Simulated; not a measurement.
# F6LiVCs2, PBE: a self-consistent calculation at fixed positions

Program: an electronic-structure code (development build), plane waves with its own PAW datasets. The cell is a known structure type with other elements put in, at an estimated volume. It was generated, and needn't be a real material.

## Input

Lengths are in Å, energies in eV and positions fractional. Keys for the starting density, mixing and convergence are left out.

```yaml
crystal:
  lattice:
    - [0.0, 4.282421, 4.282421]
    - [4.282421, 0.0, 4.282421]
    - [4.282421, 4.282421, 0.0]
  atoms:
    - { symbol: F, position: [0.785, 0.215, 0.215] }
    - { symbol: F, position: [0.215, 0.785, 0.215] }
    - { symbol: F, position: [0.215, 0.785, 0.785] }
    - { symbol: F, position: [0.785, 0.215, 0.785] }
    - { symbol: F, position: [0.215, 0.215, 0.785] }
    - { symbol: F, position: [0.785, 0.785, 0.215] }
    - { symbol: Li, position: [0.5, 0.5, 0.5] }
    - { symbol: V, position: [0.0, 0.0, 0.0] }
    - { symbol: Cs, position: [0.25, 0.25, 0.25] }
    - { symbol: Cs, position: [0.75, 0.75, 0.75] }
kpoints:
  mp_grid: { grid: [4, 4, 4], shift: [0.0, 0.0, 0.0] }
magnetization:
  spin_polarized: false
scf:
  occupations: { method: fermi_dirac, width: 0.0246 }
  lower_state_search: "off"
hamiltonian:
  pseudopotentials: { kind: paw }
  xc: pbe
basis:
  ecutwfc: 420
```

## Result

- Free energy: -19318.5632 eV per cell, -1931.8563 eV per atom (its zero depends on the PAW datasets)
- Energy extrapolated to zero smearing: -19318.5279 eV per cell
- Valence electrons: 76
- k-points at the start of the run: 8
- Spin: not polarised

Electrons near each atom are the smooth valence density's integral over a sphere (radii in Å: F 0.96, Li 1.40, V 1.40, Cs 1.40). The spheres may overlap, only waves up to 11 Å⁻¹ are summed, and the values aren't ionic charges.

| Atom | Electrons |
|---|---|
| F 1 | 6.76 |
| F 2 | 6.76 |
| F 3 | 6.76 |
| F 4 | 6.76 |
| F 5 | 6.76 |
| F 6 | 6.76 |
| Li 7 | 2.28 |
| V 8 | 14.19 |
| Cs 9 | 6.74 |
| Cs 10 | 6.74 |

Long-wave Fourier components of the smooth valence density, as its integral over the cell times exp(-iG·r), in electrons:

| h k l | d, Å | Re | Im |
|---|---|---|---|
| 0 0 1 | 4.945 | 16.9 | 0.00 |
| 0 1 0 | 4.945 | 16.9 | 0.00 |
| 1 0 0 | 4.945 | 16.9 | 0.00 |
| 1 1 1 | 4.945 | 16.9 | 0.00 |
| 0 1 1 | 4.282 | 15.7 | 0.00 |
| 1 0 1 | 4.282 | 15.7 | 0.00 |
| 1 1 0 | 4.282 | 15.7 | 0.00 |
| 0 1 -1 | 3.028 | 7.22 | 0.00 |
| 1 0 -1 | 3.028 | 7.22 | 0.00 |
| 1 1 2 | 3.028 | 7.22 | 0.00 |
| 1 2 1 | 3.028 | 7.22 | 0.00 |
| 1 -1 0 | 3.028 | 7.22 | 0.00 |
| 2 1 1 | 3.028 | 7.22 | 0.00 |
| 0 1 2 | 2.582 | 3.95 | 0.00 |

This state isn't known to be the ground state.
